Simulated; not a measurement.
# CY2, a composed functional: a self-consistent calculation at fixed positions

Program: an electronic-structure code (development build), plane waves with its own PAW datasets. The cell is strained, with displaced atoms. It was generated, and needn't be a real material.

## Input

Lengths are in Å, energies in eV and positions fractional. Keys for the starting density, mixing and convergence are left out.

```yaml
crystal:
  lattice:
    - [1.819894, 3.079883, -0.038836]
    - [-1.81754, 3.078524, -0.033349]
    - [-0.009849, -2.121649, 6.032454]
  atoms:
    - { symbol: C, position: [0.010524, 0.993689, 0.047139] }
    - { symbol: "Y", position: [0.294516, 0.219881, 0.747098] }
    - { symbol: "Y", position: [0.711891, 0.801429, 0.236091] }
kpoints:
  mp_grid: { grid: [6, 6, 3], shift: [0.5, 0.5, 0.0] }
magnetization:
  spin_polarized: false
scf:
  occupations: { method: fermi_dirac, width: 0.0702 }
  lower_state_search: "off"
hamiltonian:
  pseudopotentials: { kind: paw }
  xc:
    exchange: { pbe: { weight: 1.0, kappa: 1.233, mu: 0.1256 } }
    correlation: { pbe: { weight: 1.0, beta: 0.0825 } }
basis:
  ecutwfc: 420
```

## Result

- Free energy: -7819.0994 eV per cell, -2606.3665 eV per atom (its zero depends on the PAW datasets)
- Energy extrapolated to zero smearing: -7819.0796 eV per cell
- Valence electrons: 26
- k-points at the start of the run: 54
- Spin: not polarised

Electrons near each atom are the smooth valence density's integral over a sphere (radii in Å: C 1.06, Y 1.40). The spheres may overlap, only waves up to 11 Å⁻¹ are summed, and the values aren't ionic charges.

| Atom | Electrons |
|---|---|
| C 1 | 3.61 |
| Y 2 | 8.80 |
| Y 3 | 9.10 |

Long-wave Fourier components of the smooth valence density, as its integral over the cell times exp(-iG·r), in electrons:

| h k l | d, Å | Re | Im |
|---|---|---|---|
| 0 0 1 | 6.007 | 4.15 | -1.09 |
| 0 1 0 | 3.080 | 5.18 | 0.02 |
| 1 0 0 | 3.079 | -0.30 | -0.04 |
| 1 1 -1 | 3.046 | 2.00 | 0.67 |
| 0 0 2 | 3.004 | -8.34 | -2.53 |
| 1 0 -1 | 2.972 | -7.74 | 1.27 |
| 0 1 -1 | 2.966 | -7.53 | 2.00 |
| 1 1 0 | 2.893 | -7.66 | 0.83 |
| 1 1 -2 | 2.570 | 10.1 | -0.50 |
| 0 1 1 | 2.560 | 10.4 | -0.65 |
| 1 0 1 | 2.555 | 10.0 | -0.47 |
| 1 0 -2 | 2.381 | 2.84 | 0.67 |
| 0 1 -2 | 2.374 | -1.20 | 1.37 |
| 1 1 1 | 2.315 | 1.15 | -0.47 |

This state isn't known to be the ground state.
